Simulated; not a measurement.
# Gd6RhTe2, PBE: a self-consistent calculation at fixed positions

Program: an electronic-structure code (development build), plane waves with its own PAW datasets. The cell is a known structure type with other elements put in, then strained and with its atoms displaced. It was generated, and needn't be a real material.

## Input

Lengths are in Å, energies in eV and positions fractional. Keys for the starting density, mixing and convergence are left out.

```yaml
crystal:
  lattice:
    - [3.926386, 7.093548, -0.18424]
    - [-4.311465, 7.315874, -0.226067]
    - [0.0208, -0.117798, 4.136442]
  atoms:
    - { symbol: Gd, position: [0.225535, 0.761576, 0.008221] }
    - { symbol: Gd, position: [0.767648, 0.989929, 0.985304] }
    - { symbol: Gd, position: [0.993629, 0.233392, 0.000129] }
    - { symbol: Gd, position: [0.588693, 0.402858, 0.506325] }
    - { symbol: Gd, position: [0.402465, 0.991368, 0.504856] }
    - { symbol: Gd, position: [0.017664, 0.595173, 0.525984] }
    - { symbol: Rh, position: [0.999019, 0.004097, 0.493854] }
    - { symbol: Te, position: [0.332033, 0.334346, 0.003487] }
    - { symbol: Te, position: [0.665519, 0.676902, 0.992741] }
kpoints:
  mp_grid: { grid: [3, 3, 4], shift: [0.0, 0.0, 0.0] }
magnetization:
  spin_polarized: false
scf:
  occupations: { method: fermi_dirac }
  lower_state_search: "off"
hamiltonian:
  pseudopotentials: { kind: paw }
  xc: pbe
basis:
  ecutwfc: 420
```

## Result

- Free energy: -76321.9810 eV per cell, -8480.2201 eV per atom (its zero depends on the PAW datasets)
- Energy extrapolated to zero smearing: -76319.5933 eV per cell
- Valence electrons: 157
- k-points at the start of the run: 19
- Spin: not polarised

Electrons near each atom are the smooth valence density's integral over a sphere (radii in Å: Gd 1.40, Rh 1.40, Te 1.40). The spheres may overlap, only waves up to 11 Å⁻¹ are summed, and the values aren't ionic charges.

| Atom | Electrons |
|---|---|
| Gd 1 | 16.00 |
| Gd 2 | 15.99 |
| Gd 3 | 15.97 |
| Gd 4 | 15.87 |
| Gd 5 | 15.88 |
| Gd 6 | 15.90 |
| Rh 7 | 16.35 |
| Te 8 | 14.25 |
| Te 9 | 14.23 |

Long-wave Fourier components of the smooth valence density, as its integral over the cell times exp(-iG·r), in electrons:

| h k l | d, Å | Re | Im |
|---|---|---|---|
| 0 1 0 | 7.311 | 10.6 | 1.88 |
| 1 1 0 | 7.188 | 11.0 | 2.96 |
| 1 0 0 | 6.983 | 10.8 | -1.80 |
| 1 2 0 | 4.240 | 7.00 | -8.67 |
| 0 0 1 | 4.131 | 10.4 | 3.38 |
| 1 -1 0 | 4.114 | 9.52 | -0.63 |
| 2 1 0 | 4.048 | 12.5 | 4.22 |
| 1 1 -1 | 3.673 | -1.32 | 3.22 |
| 0 2 0 | 3.656 | 9.21 | 2.44 |
| 0 1 -1 | 3.653 | 0.28 | 2.21 |
| 2 2 0 | 3.594 | 7.51 | 0.83 |
| 1 0 -1 | 3.588 | 2.61 | 1.59 |
| 0 1 1 | 3.543 | -1.68 | -0.16 |
| 1 0 1 | 3.524 | -1.71 | 2.87 |

This state isn't known to be the ground state.
